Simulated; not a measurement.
# N, PBE: a self-consistent calculation at fixed positions

Program: an electronic-structure code (development build), plane waves with its own PAW datasets. The system is an isolated atom, molecule or cluster in a periodic box.

## Input

Lengths are in Å, energies in eV and positions fractional. Keys for the starting density, mixing and convergence are left out.

```yaml
crystal:
  lattice:
    - [9.868257, 0.0, 0.0]
    - [0.0, 9.866375, 0.0]
    - [0.0, 0.0, 10.201682]
  atoms:
    - { symbol: "N", position: [0.5, 0.5, 0.5], spin: 3.0 }
kpoints:
  mp_grid: { grid: [1, 1, 1], shift: [0.0, 0.0, 0.0] }
magnetization:
  spin_polarized: true
scf:
  occupations: { method: gaussian, width: 0.0147 }
hamiltonian:
  pseudopotentials: { kind: paw }
  xc: pbe
basis:
  ecutwfc: 420
```

## Result

- Free energy: -378.7298 eV per cell, -378.7298 eV per atom (its zero depends on the PAW datasets)
- Energy extrapolated to zero smearing: -378.7298 eV per cell
- Valence electrons: 5
- k-points at the start of the run: 1
- Spin: collinear
- Total spin moment of the cell: about 3.0 μB

Electrons near each atom are the smooth valence density's integral over a sphere (radii in Å: N 1.02). The spheres may overlap, only waves up to 11 Å⁻¹ are summed, and the values aren't ionic charges. The spin moments are the program's own, from other spheres that don't overlap.

| Atom | Electrons | Spin moment, μB |
|---|---|---|
| N 1 | 4.03 | 3.00 |

Long-wave Fourier components of the smooth valence density, as its integral over the cell times exp(-iG·r), in electrons:

| h k l | d, Å | Re | Im |
|---|---|---|---|
| 0 0 1 | 10.202 | -4.79 | 0.00 |
| 1 0 0 | 9.868 | -4.77 | 0.00 |
| 0 1 0 | 9.866 | -4.77 | 0.00 |
| 1 0 1 | 7.093 | 4.57 | 0.00 |
| 1 0 -1 | 7.093 | 4.57 | 0.00 |
| 0 1 1 | 7.092 | 4.57 | 0.00 |
| 0 1 -1 | 7.092 | 4.57 | 0.00 |
| 1 1 0 | 6.977 | 4.56 | 0.00 |
| 1 -1 0 | 6.977 | 4.56 | 0.00 |
| 1 1 1 | 5.759 | -4.37 | 0.00 |
| 1 1 -1 | 5.759 | -4.37 | 0.00 |
| 1 -1 1 | 5.759 | -4.37 | 0.00 |
| 1 -1 -1 | 5.759 | -4.37 | 0.00 |
| 0 0 2 | 5.101 | 4.22 | 0.00 |

This state isn't known to be the ground state.
